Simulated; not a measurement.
# O6Sr2FeW, PBE with on-site exact exchange: a self-consistent calculation at fixed positions

Program: an electronic-structure code (development build), plane waves with its own PAW datasets. The cell is a known structure type with other elements put in, at an estimated volume. It was generated, and needn't be a real material.

## Input

Lengths are in Å, energies in eV and positions fractional. Keys for the starting density, mixing and convergence are left out.

```yaml
crystal:
  lattice:
    - [0.0, 5.43297868, 0.0]
    - [5.43297868, 0.0, 0.0]
    - [2.71648934, 2.71648934, -4.21126298]
  atoms:
    - { symbol: O, position: [0.2261, 0.2261, 0.5478] }
    - { symbol: O, position: [0.7739, 0.7739, 0.4522] }
    - { symbol: Sr, position: [0.75, 0.25, 0.5] }
    - { symbol: Sr, position: [0.25, 0.75, 0.5] }
    - { symbol: O, position: [0.2872, 0.207, 0.0] }
    - { symbol: O, position: [0.207, 0.7128, 0.0] }
    - { symbol: O, position: [0.7128, 0.793, 0.0] }
    - { symbol: O, position: [0.793, 0.2872, 0.0] }
    - { symbol: Fe, position: [0.5, 0.5, 0.0], spin: 5.2 }
    - { symbol: W, position: [0.0, 0.0, 0.0], spin: -1.3 }
kpoints:
  mp_grid: { grid: [4, 4, 4], shift: [0.0, 0.0, 0.0] }
magnetization:
  spin_polarized: true
scf:
  occupations: { method: fermi_dirac }
hamiltonian:
  pseudopotentials: { kind: paw }
  xc: pbe
  hubbard:
    projectors: all-electron-ortho-atomic
    sites: [{ species: Fe, l: d, exx: { coeff: 0.27 } }]
basis:
  ecutwfc: 420
```

## Result

- Free energy: -25359.2337 eV per cell, -2535.9234 eV per atom (its zero depends on the PAW datasets)
- Energy extrapolated to zero smearing: -25359.2329 eV per cell
- Valence electrons: 86
- k-points at the start of the run: 36 (the crystal's symmetry wasn't imposed)
- Spin: collinear
- Total spin moment of the cell: about 4.0 μB

Electrons near each atom are the smooth valence density's integral over a sphere (radii in Å: O 0.95, Sr 1.40, Fe 1.40, W 1.40). The spheres may overlap, only waves up to 11 Å⁻¹ are summed, and the values aren't ionic charges. The spin moments are the program's own, from other spheres that don't overlap.

| Atom | Electrons | Spin moment, μB |
|---|---|---|
| O 1 | 5.75 | 0.02 |
| O 2 | 5.75 | 0.02 |
| Sr 3 | 8.05 | 0.00 |
| Sr 4 | 8.05 | 0.00 |
| O 5 | 5.79 | 0.03 |
| O 6 | 5.78 | 0.03 |
| O 7 | 5.79 | 0.03 |
| O 8 | 5.78 | 0.03 |
| Fe 9 | 15.85 | 3.37 |
| W 10 | 13.61 | 0.02 |

Eigenvalues of the Hubbard occupation matrices (spin up; spin down):

- Fe 9 3d: 0.98 0.98 0.99 0.99 0.99; 0.04 0.05 0.07 0.14 0.94

Long-wave Fourier components of the smooth valence density, as the integral over the cell of the density times exp(-iG·r), in electrons:

| h k l | d, Å | Re | Im |
|---|---|---|---|
| 0 1 0 | 4.566 | -1.41 | 0.00 |
| 0 1 1 | 4.566 | -1.41 | 0.00 |
| 1 0 0 | 4.566 | -1.38 | 0.00 |
| 1 0 1 | 4.566 | -1.38 | 0.00 |
| 0 0 1 | 4.211 | 20.9 | 0.00 |
| 1 1 1 | 3.842 | 18.6 | 0.00 |
| 1 -1 0 | 3.842 | 18.6 | 0.00 |
| 1 1 0 | 2.838 | 16.9 | 0.00 |
| 1 1 2 | 2.838 | 16.8 | 0.00 |
| 1 -1 1 | 2.838 | 16.8 | 0.00 |
| 1 -1 -1 | 2.838 | 16.8 | 0.00 |
| 0 2 1 | 2.716 | 19.0 | 0.00 |
| 2 0 1 | 2.716 | 18.8 | 0.00 |
| 0 1 2 | 2.494 | -7.57 | 0.00 |

This state isn't known to be the ground state.
